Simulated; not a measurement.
# Pb2Mn2O6, PBE: a self-consistent calculation at fixed positions

Program: an electronic-structure code (development build), plane waves with its own PAW datasets. The cell is a known structure type with other elements put in, at an estimated volume. It was generated, and needn't be a real material.

## Input

Lengths are in Å, energies in eV and positions fractional. Keys for the starting density, mixing and convergence are left out.

```yaml
crystal:
  lattice:
    - [3.880791, 0.0, 4.091711]
    - [0.0, 3.880791, 0.0]
    - [3.880791, 0.0, -4.091711]
  atoms:
    - { symbol: Pb, position: [0.0, 0.0, 0.0] }
    - { symbol: Pb, position: [0.5, 0.0, 0.5] }
    - { symbol: Mn, position: [0.01735, 0.5, 0.48265] }
    - { symbol: Mn, position: [0.51735, 0.5, 0.98265] }
    - { symbol: O, position: [0.301, 0.5, 0.199] }
    - { symbol: O, position: [0.801, 0.5, 0.699] }
    - { symbol: O, position: [0.0525, 0.0, 0.4475] }
    - { symbol: O, position: [0.5525, 0.0, 0.9475] }
    - { symbol: O, position: [0.3025, 0.5, 0.6975] }
    - { symbol: O, position: [0.8025, 0.5, 0.1975] }
kpoints:
  mp_grid: { grid: [3, 5, 3], shift: [0.5, 0.5, 0.5] }
magnetization:
  spin_polarized: true
  magnetic_field: -13.76
scf:
  occupations: { method: fermi_dirac }
hamiltonian:
  pseudopotentials: { kind: paw }
  xc: pbe
basis:
  ecutwfc: 420
```

## Result

- Free energy: -35014.0873 eV per cell, -3501.4087 eV per atom (its zero depends on the PAW datasets)
- Energy extrapolated to zero smearing: -35014.0558 eV per cell
- Valence electrons: 94
- k-points at the start of the run: 12
- Spin: collinear
- Total spin moment of the cell: about -6.0 μB

Electrons near each atom are the smooth valence density's integral over a sphere (radii in Å: Pb 1.40, Mn 1.40, O 0.95). The spheres may overlap, only waves up to 11 Å⁻¹ are summed, and the values aren't ionic charges. The spin moments are the program's own, from other spheres that don't overlap.

| Atom | Electrons | Spin moment, μB |
|---|---|---|
| Pb 1 | 11.82 | -0.01 |
| Pb 2 | 11.82 | -0.01 |
| Mn 3 | 15.37 | -2.33 |
| Mn 4 | 15.37 | -2.33 |
| O 5 | 5.63 | -0.09 |
| O 6 | 5.63 | -0.09 |
| O 7 | 5.64 | -0.01 |
| O 8 | 5.64 | -0.01 |
| O 9 | 5.64 | -0.02 |
| O 10 | 5.64 | -0.02 |

Long-wave Fourier components of the smooth valence density, as the integral over the cell of the density times exp(-iG·r), in electrons:

| h k l | d, Å | Re | Im |
|---|---|---|---|
| 1 0 -1 | 4.092 | -12.1 | 11.5 |
| 0 1 0 | 3.881 | -14.8 | 0.00 |
| 1 0 1 | 3.881 | -14.8 | 0.00 |
| 0 0 2 | 2.816 | 26.2 | -0.90 |
| 1 1 -1 | 2.816 | 26.2 | 0.91 |
| 1 -1 -1 | 2.816 | 26.2 | 0.91 |
| 2 0 0 | 2.816 | 26.2 | 0.90 |
| 1 1 1 | 2.744 | 24.4 | 0.00 |
| 1 -1 1 | 2.744 | 24.4 | 0.00 |
| 0 1 2 | 2.279 | 11.0 | 9.41 |
| 0 1 -2 | 2.279 | 11.0 | -9.41 |
| 2 1 0 | 2.279 | 11.0 | -9.41 |
| 2 -1 0 | 2.279 | 11.0 | -9.41 |
| 2 0 -2 | 2.046 | 27.6 | -24.5 |

This state isn't known to be the ground state.
